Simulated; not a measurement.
# ReC6K2, PBEsol: a self-consistent calculation at fixed positions

Program: an electronic-structure code (development build), plane waves with its own PAW datasets. The cell is a known structure type with other elements put in, at an estimated volume. It was generated, and needn't be a real material.

## Input

Lengths are in Å, energies in eV and positions fractional. Keys for the starting density, mixing and convergence are left out.

```yaml
crystal:
  lattice:
    - [2.734743, 4.736711, 0.0]
    - [-2.734743, 4.736711, 0.0]
    - [0.0, 0.0, 4.261961]
  atoms:
    - { symbol: Re, position: [0.0, 0.0, 0.0] }
    - { symbol: C, position: [0.3254, 0.8373, 0.2299] }
    - { symbol: C, position: [0.8373, 0.3254, 0.2299] }
    - { symbol: C, position: [0.8373, 0.8373, 0.2299] }
    - { symbol: C, position: [0.1627, 0.1627, 0.7701] }
    - { symbol: C, position: [0.1627, 0.6746, 0.7701] }
    - { symbol: C, position: [0.6746, 0.1627, 0.7701] }
    - { symbol: K, position: [0.3333, 0.3334, 0.2955] }
    - { symbol: K, position: [0.6667, 0.6666, 0.7045] }
kpoints:
  mp_grid: { grid: [4, 4, 4], shift: [0.0, 0.0, 0.0] }
magnetization:
  spin_polarized: false
scf:
  occupations: { method: cold, width: 0.2735 }
  lower_state_search: "off"
hamiltonian:
  pseudopotentials: { kind: paw }
  xc: pbesol
basis:
  ecutwfc: 420
```

## Result

- Free energy: -15222.8197 eV per cell, -1691.4244 eV per atom (its zero depends on the PAW datasets)
- Energy extrapolated to zero smearing: -15222.8179 eV per cell
- Valence electrons: 57
- k-points at the start of the run: 24
- Spin: not polarised

Electrons near each atom are the smooth valence density's integral over a sphere (radii in Å: Re 1.40, C 1.06, K 1.40). The spheres may overlap, only waves up to 11 Å⁻¹ are summed, and the values aren't ionic charges.

| Atom | Electrons |
|---|---|
| Re 1 | 16.07 |
| C 2 | 3.58 |
| C 3 | 3.58 |
| C 4 | 3.58 |
| C 5 | 3.58 |
| C 6 | 3.58 |
| C 7 | 3.58 |
| K 8 | 8.12 |
| K 9 | 8.12 |

Long-wave Fourier components of the smooth valence density, as its integral over the cell times exp(-iG·r), in electrons:

| h k l | d, Å | Re | Im |
|---|---|---|---|
| 0 1 0 | 4.737 | 8.24 | 0.00 |
| 1 0 0 | 4.737 | 8.25 | 0.00 |
| 1 1 0 | 4.737 | 8.25 | 0.00 |
| 0 0 1 | 4.262 | 9.31 | 0.00 |
| 0 1 1 | 3.168 | 5.62 | 0.00 |
| 0 1 -1 | 3.168 | 15.5 | 0.00 |
| 1 0 1 | 3.168 | 5.62 | 0.00 |
| 1 0 -1 | 3.168 | 15.5 | 0.00 |
| 1 1 1 | 3.168 | 15.5 | 0.00 |
| 1 1 -1 | 3.168 | 5.62 | 0.00 |
| 1 2 0 | 2.735 | 12.7 | 0.00 |
| 1 -1 0 | 2.735 | 12.7 | 0.00 |
| 2 1 0 | 2.735 | 12.7 | 0.00 |
| 0 2 0 | 2.368 | -2.54 | 0.00 |

This state isn't known to be the ground state.
